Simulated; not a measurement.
# Cr4O6, PBE: a self-consistent calculation at fixed positions

Program: an electronic-structure code (development build), plane waves with its own PAW datasets. The cell is strained, with displaced atoms. It was generated, and needn't be a real material.

## Input

Lengths are in Å, energies in eV and positions fractional. Keys for the starting density, mixing and convergence are left out.

```yaml
crystal:
  lattice:
    - [5.25322308, -0.00067241, 0.00133603]
    - [3.0125703, 4.30304572, 0.00264659]
    - [3.01393945, 1.56998889, 4.00869489]
  atoms:
    - { symbol: Cr, position: [0.09315707, 0.11302226, 0.11047184] }
    - { symbol: Cr, position: [0.39772236, 0.42421087, 0.38532971] }
    - { symbol: Cr, position: [0.89892511, 0.87891227, 0.919827] }
    - { symbol: Cr, position: [0.59819871, 0.56871455, 0.62227856] }
    - { symbol: O, position: [0.7072828, 0.78523193, 0.25492188] }
    - { symbol: O, position: [0.26128115, 0.68908711, 0.78631447] }
    - { symbol: O, position: [0.79576181, 0.25156236, 0.70635193] }
    - { symbol: O, position: [0.31226451, 0.18796455, 0.73462811] }
    - { symbol: O, position: [0.75198533, 0.30116693, 0.19893707] }
    - { symbol: O, position: [0.21241965, 0.74825882, 0.28362568] }
kpoints:
  mp_grid: { grid: [5, 5, 5], shift: [0.0, 0.0, 0.0] }
magnetization:
  spin_polarized: false
scf:
  occupations: { method: fermi_dirac, width: 0.0405 }
  lower_state_search: "off"
hamiltonian:
  pseudopotentials: { kind: paw }
  xc: pbe
basis:
  ecutwfc: 420
```

## Result

- Free energy: -16879.9251 eV per cell, -1687.9925 eV per atom (its zero depends on the PAW datasets)
- Energy extrapolated to zero smearing: -16879.9032 eV per cell
- Valence electrons: 92
- k-points at the start of the run: 63
- Spin: not polarised

Electrons near each atom are the smooth valence density's integral over a sphere (radii in Å: Cr 1.40, O 0.95). The spheres may overlap, only waves up to 11 Å⁻¹ are summed, and the values aren't ionic charges.

| Atom | Electrons |
|---|---|
| Cr 1 | 18.81 |
| Cr 2 | 19.74 |
| Cr 3 | 18.95 |
| Cr 4 | 20.10 |
| O 5 | 6.70 |
| O 6 | 6.82 |
| O 7 | 6.91 |
| O 8 | 6.35 |
| O 9 | 6.80 |
| O 10 | 6.97 |

Long-wave Fourier components of the smooth valence density, as its integral over the cell times exp(-iG·r), in electrons:

| h k l | d, Å | Re | Im |
|---|---|---|---|
| 1 1 1 | 4.445 | -2.27 | 0.42 |
| 1 0 0 | 4.008 | -0.73 | 0.35 |
| 0 0 1 | 4.007 | 1.57 | -1.26 |
| 0 1 0 | 4.006 | -3.98 | 0.11 |
| 0 1 1 | 3.556 | 21.2 | 0.29 |
| 1 0 1 | 3.555 | 20.4 | -0.85 |
| 1 1 0 | 3.553 | 23.2 | 0.03 |
| 1 1 2 | 2.612 | -35.9 | 1.88 |
| 2 1 1 | 2.611 | -34.7 | 0.09 |
| 1 2 1 | 2.611 | -33.2 | -1.60 |
| 1 -1 0 | 2.426 | 23.9 | -0.36 |
| 1 0 -1 | 2.426 | 24.7 | 3.47 |
| 0 1 -1 | 2.425 | 23.1 | 2.40 |
| 1 2 2 | 2.252 | 2.36 | 2.36 |

This state isn't known to be the ground state.
